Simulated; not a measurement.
# N4Zr4Ca2, a composed functional: a self-consistent calculation at fixed positions

Program: an electronic-structure code (development build), plane waves with its own PAW datasets. The cell is disordered. It was generated, and needn't be a real material.

## Input

Lengths are in Å, energies in eV and positions fractional. Keys for the starting density, mixing and convergence are left out.

```yaml
crystal:
  lattice:
    - [6.531556, 0.759761, -0.820985]
    - [0.363174, 5.405433, 0.392811]
    - [0.35859, -0.060349, 4.451762]
  atoms:
    - { symbol: "N", position: [0.382285, 0.155427, 0.73362] }
    - { symbol: "N", position: [0.091215, 0.227297, 0.029812] }
    - { symbol: "N", position: [0.600361, 0.220528, 0.498365] }
    - { symbol: "N", position: [0.738039, 0.057871, 0.983892] }
    - { symbol: Zr, position: [0.253537, 0.769802, 0.675934] }
    - { symbol: Zr, position: [0.462882, 0.922687, 0.177257] }
    - { symbol: Zr, position: [0.333368, 0.44315, 0.203355] }
    - { symbol: Zr, position: [0.714116, 0.47974, 0.923142] }
    - { symbol: Ca, position: [0.956221, 0.205871, 0.491268] }
    - { symbol: Ca, position: [0.864512, 0.728396, 0.41038] }
kpoints:
  mp_grid: { grid: [3, 4, 4], shift: [0.5, 0.5, 0.0] }
magnetization:
  spin_polarized: false
scf:
  occupations: { method: fermi_dirac }
  lower_state_search: "off"
hamiltonian:
  pseudopotentials: { kind: paw }
  xc: { exchange: { slater: 0.66, rpw86: 0.34 }, correlation: vwn5 }
basis:
  ecutwfc: 420
```

## Result

- Free energy: -21690.7871 eV per cell, -2169.0787 eV per atom (its zero depends on the PAW datasets)
- Energy extrapolated to zero smearing: -21690.6330 eV per cell
- Valence electrons: 88
- k-points at the start of the run: 24
- Spin: not polarised

Electrons near each atom are the smooth valence density's integral over a sphere (radii in Å: N 1.02, Zr 1.40, Ca 1.40). The spheres may overlap, only waves up to 11 Å⁻¹ are summed, and the values aren't ionic charges.

| Atom | Electrons |
|---|---|
| N 1 | 4.58 |
| N 2 | 4.62 |
| N 3 | 4.64 |
| N 4 | 4.61 |
| Zr 5 | 10.37 |
| Zr 6 | 10.36 |
| Zr 7 | 10.35 |
| Zr 8 | 10.17 |
| Ca 9 | 8.89 |
| Ca 10 | 8.88 |

Long-wave Fourier components of the smooth valence density, as its integral over the cell times exp(-iG·r), in electrons:

| h k l | d, Å | Re | Im |
|---|---|---|---|
| 1 0 0 | 6.518 | -7.06 | -0.86 |
| 0 1 0 | 5.338 | 0.69 | -4.65 |
| 1 1 0 | 4.536 | 1.47 | -3.75 |
| 0 0 1 | 4.450 | 0.09 | -4.85 |
| 1 -1 0 | 3.816 | -5.18 | 0.44 |
| 1 0 -1 | 3.778 | -9.62 | -2.21 |
| 1 0 1 | 3.580 | -8.81 | 3.51 |
| 0 1 1 | 3.548 | -3.16 | -2.38 |
| 0 1 -1 | 3.301 | -3.63 | -4.26 |
| 2 0 0 | 3.259 | -6.02 | 11.4 |
| 1 1 1 | 3.212 | 2.45 | 3.64 |
| 1 1 -1 | 3.142 | -8.77 | -14.8 |
| 1 -1 -1 | 3.028 | -7.71 | 9.54 |
| 2 1 0 | 3.026 | 4.34 | -7.89 |

This state isn't known to be the ground state.
